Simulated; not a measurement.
# Zr8Cd4, a composed functional: a self-consistent calculation at fixed positions

Program: an electronic-structure code (development build), plane waves with its own PAW datasets. The cell is a known structure type with other elements put in, then strained and with its atoms displaced. It was generated, and needn't be a real material.

## Input

Lengths are in Å, energies in eV and positions fractional. Keys for the starting density, mixing and convergence are left out.

```yaml
crystal:
  lattice:
    - [7.377038, -0.04603, -0.010178]
    - [-0.029384, 4.775398, -0.080476]
    - [-0.012219, -0.151353, 8.672156]
  atoms:
    - { symbol: Zr, position: [0.851225, 0.259233, 0.077341] }
    - { symbol: Zr, position: [0.667354, 0.719401, 0.572649] }
    - { symbol: Zr, position: [0.322397, 0.217851, 0.41288] }
    - { symbol: Zr, position: [0.143354, 0.767224, 0.897112] }
    - { symbol: Zr, position: [0.971729, 0.248543, 0.674144] }
    - { symbol: Zr, position: [0.535214, 0.826337, 0.179599] }
    - { symbol: Zr, position: [0.50994, 0.180279, 0.831168] }
    - { symbol: Zr, position: [0.009063, 0.667167, 0.316314] }
    - { symbol: Cd, position: [0.24265, 0.16283, 0.096539] }
    - { symbol: Cd, position: [0.234171, 0.638358, 0.576228] }
    - { symbol: Cd, position: [0.720167, 0.324821, 0.382797] }
    - { symbol: Cd, position: [0.773839, 0.773257, 0.882835] }
kpoints:
  mp_grid: { grid: [3, 4, 2], shift: [0.0, 0.5, 0.5] }
magnetization:
  spin_polarized: false
scf:
  occupations: { method: fermi_dirac }
  lower_state_search: "off"
hamiltonian:
  pseudopotentials: { kind: paw }
  xc: { exchange: r2scan, correlation: pbesol }
basis:
  ecutwfc: 500
```

## Result

- Free energy: -66716.3945 eV per cell, -5559.6995 eV per atom (its zero depends on the PAW datasets)
- Energy extrapolated to zero smearing: -66716.1388 eV per cell
- Valence electrons: 176
- k-points at the start of the run: 12
- Spin: not polarised

Electrons near each atom are the smooth valence density's integral over a sphere (radii in Å: Zr 1.40, Cd 1.40). The spheres may overlap, only waves up to 11 Å⁻¹ are summed, and the values aren't ionic charges.

| Atom | Electrons |
|---|---|
| Zr 1 | 9.93 |
| Zr 2 | 9.94 |
| Zr 3 | 9.97 |
| Zr 4 | 9.91 |
| Zr 5 | 9.80 |
| Zr 6 | 9.79 |
| Zr 7 | 9.75 |
| Zr 8 | 9.87 |
| Cd 9 | 19.06 |
| Cd 10 | 19.09 |
| Cd 11 | 19.13 |
| Cd 12 | 19.07 |

Long-wave Fourier components of the smooth valence density, as its integral over the cell times exp(-iG·r), in electrons:

| h k l | d, Å | Re | Im |
|---|---|---|---|
| 0 0 1 | 8.668 | -1.42 | -2.10 |
| 1 0 0 | 7.377 | 5.07 | 3.72 |
| 1 0 -1 | 5.626 | 6.96 | -2.56 |
| 1 0 1 | 5.609 | 1.59 | 7.64 |
| 0 1 0 | 4.773 | -3.23 | -1.27 |
| 0 0 2 | 4.334 | 14.3 | 5.82 |
| 0 1 -1 | 4.243 | 52.6 | 0.00 |
| 0 1 1 | 4.122 | 4.74 | -1.01 |
| 1 -1 0 | 4.030 | -5.83 | -9.99 |
| 1 1 0 | 3.985 | -12.9 | -0.67 |
| 1 0 -2 | 3.742 | 33.6 | -7.46 |
| 1 0 2 | 3.732 | -33.0 | -13.0 |
| 1 -1 1 | 3.693 | 8.61 | -0.69 |
| 2 0 0 | 3.688 | -43.0 | -8.49 |

This state isn't known to be the ground state.
